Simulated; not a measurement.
# Pb2C2O6, PBE with spin-orbit coupling: a self-consistent calculation at fixed positions

Program: an electronic-structure code (development build), plane waves with its own PAW datasets. The cell is a known structure type with other elements put in, at an estimated volume. It was generated, and needn't be a real material.

## Input

Lengths are in Å, energies in eV and positions fractional. Keys for the starting density, mixing and convergence are left out.

```yaml
crystal:
  lattice:
    - [4.269342, 0.0, 0.0]
    - [0.0, 5.054029, 0.0]
    - [-1.69753, 0.0, 5.827751]
  atoms:
    - { symbol: Pb, position: [0.6458, 0.25, 0.2806] }
    - { symbol: Pb, position: [0.3542, 0.75, 0.7194] }
    - { symbol: C, position: [0.0857, 0.75, 0.1756] }
    - { symbol: C, position: [0.9143, 0.25, 0.8244] }
    - { symbol: O, position: [0.7408, 0.75, 0.1409] }
    - { symbol: O, position: [0.2592, 0.25, 0.8591] }
    - { symbol: O, position: [0.1996, 0.527, 0.3269] }
    - { symbol: O, position: [0.8004, 0.027, 0.6731] }
    - { symbol: O, position: [0.8004, 0.473, 0.6731] }
    - { symbol: O, position: [0.1996, 0.973, 0.3269] }
kpoints:
  mp_grid: { grid: [5, 4, 3], shift: [0.0, 0.0, 0.5] }
magnetization:
  noncollinear: true
  spin_orbit: true
scf:
  occupations: { method: methfessel_paxton, width: 0.043 }
hamiltonian:
  pseudopotentials: { kind: paw_fr }
  xc: pbe
basis:
  ecutwfc: 420
```

## Result

- Free energy: -27787.3503 eV per cell, -2778.7350 eV per atom (its zero depends on the PAW datasets)
- Energy extrapolated to zero smearing: -27787.3504 eV per cell
- Valence electrons: 72
- k-points at the start of the run: 24
- Spin: spinor wavefunctions, with every site's spin moment under 0.01 μB

Electrons near each atom are the smooth valence density's integral over a sphere (radii in Å: Pb 1.40, C 1.06, O 0.95). The spheres may overlap, only waves up to 11 Å⁻¹ are summed, and the values aren't ionic charges.

| Atom | Electrons |
|---|---|
| Pb 1 | 11.80 |
| Pb 2 | 11.80 |
| C 3 | 4.52 |
| C 4 | 4.52 |
| O 5 | 5.70 |
| O 6 | 5.70 |
| O 7 | 5.71 |
| O 8 | 5.71 |
| O 9 | 5.71 |
| O 10 | 5.71 |

Long-wave Fourier components of the smooth valence density, as its integral over the cell times exp(-iG·r), in electrons:

| h k l | d, Å | Re | Im |
|---|---|---|---|
| 0 0 1 | 5.828 | -4.71 | 0.00 |
| 1 0 0 | 4.099 | -1.29 | 0.00 |
| 1 0 -1 | 3.906 | -2.02 | 0.00 |
| 0 1 1 | 3.818 | -2.74 | 0.00 |
| 0 1 -1 | 3.818 | 2.74 | 0.00 |
| 1 1 0 | 3.184 | 8.49 | 0.00 |
| 1 -1 0 | 3.184 | -8.49 | 0.00 |
| 1 1 -1 | 3.091 | -21.1 | 0.00 |
| 1 -1 -1 | 3.091 | 21.1 | 0.00 |
| 1 0 1 | 2.983 | 2.07 | 0.00 |
| 0 0 2 | 2.914 | -27.4 | 0.00 |
| 1 0 -2 | 2.769 | -12.9 | 0.00 |
| 1 1 1 | 2.569 | 2.90 | 0.00 |
| 1 -1 1 | 2.569 | -2.90 | 0.00 |

This state isn't known to be the ground state.
